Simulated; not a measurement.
# Er5Ir5, PBE: a self-consistent calculation at fixed positions

Program: an electronic-structure code (development build), plane waves with its own PAW datasets. The cell is a slab in vacuum. It was generated, and needn't be a real material.

## Input

Lengths are in Å, energies in eV and positions fractional. Keys for the starting density, mixing and convergence are left out.

```yaml
crystal:
  lattice:
    - [5.038841, 0.0, 0.0]
    - [2.247116, -4.304711, 0.0]
    - [0.0, 0.0, 22.829898]
  atoms:
    - { symbol: Er, position: [0.075756, 0.126453, 0.017107] }
    - { symbol: Er, position: [0.403731, 0.392803, 0.110939] }
    - { symbol: Er, position: [0.697337, 0.760607, 0.196395] }
    - { symbol: Er, position: [0.990223, 0.149621, 0.287536] }
    - { symbol: Er, position: [0.329181, 0.410282, 0.379783] }
    - { symbol: Ir, position: [0.80018, 0.69944, 0.054778] }
    - { symbol: Ir, position: [0.040051, 0.062019, 0.158593] }
    - { symbol: Ir, position: [0.351869, 0.444338, 0.229958] }
    - { symbol: Ir, position: [0.677036, 0.719912, 0.324918] }
    - { symbol: Ir, position: [0.01164, 0.038272, 0.415142] }
kpoints:
  mp_grid: { grid: [4, 4, 1], shift: [0.5, 0.5, 0.0] }
magnetization:
  spin_polarized: false
scf:
  occupations: { method: fermi_dirac }
  lower_state_search: "off"
hamiltonian:
  pseudopotentials: { kind: paw }
  xc: pbe
basis:
  ecutwfc: 420
```

## Result

- Free energy: -120105.9262 eV per cell, -12010.5926 eV per atom (its zero depends on the PAW datasets)
- Energy extrapolated to zero smearing: -120104.4398 eV per cell
- Valence electrons: 195
- k-points at the start of the run: 8
- Spin: not polarised

Electrons near each atom are the smooth valence density's integral over a sphere (radii in Å: Er 1.40, Ir 1.40). The spheres may overlap, only waves up to 11 Å⁻¹ are summed, and the values aren't ionic charges.

| Atom | Electrons |
|---|---|
| Er 1 | 20.02 |
| Er 2 | 20.05 |
| Er 3 | 20.08 |
| Er 4 | 20.10 |
| Er 5 | 19.95 |
| Ir 6 | 15.81 |
| Ir 7 | 15.77 |
| Ir 8 | 15.78 |
| Ir 9 | 15.76 |
| Ir 10 | 15.69 |

Long-wave Fourier components of the smooth valence density, as the integral over the cell of the density times exp(-iG·r), in electrons:

| h k l | d, Å | Re | Im |
|---|---|---|---|
| 0 0 1 | 22.830 | 29.6 | -133 |
| 0 0 2 | 11.415 | -21.4 | -9.77 |
| 0 0 3 | 7.610 | 20.9 | -27.9 |
| 0 0 4 | 5.707 | -10.5 | -7.26 |
| 0 0 5 | 4.566 | 26.2 | -5.18 |
| 1 0 0 | 4.467 | 21.1 | -6.07 |
| 1 0 1 | 4.384 | 5.55 | 0.84 |
| 1 0 -1 | 4.384 | 5.69 | 9.19 |
| 0 1 0 | 4.305 | 1.09 | -16.5 |
| 0 1 1 | 4.230 | -4.92 | 5.98 |
| 0 1 -1 | 4.230 | 8.20 | -5.13 |
| 1 1 0 | 4.228 | 6.32 | -7.73 |
| 1 0 2 | 4.160 | 23.1 | -2.02 |
| 1 0 -2 | 4.160 | 8.66 | -18.9 |

This state isn't known to be the ground state. Spin polarisation was switched off, and a magnetic state may lie much lower.
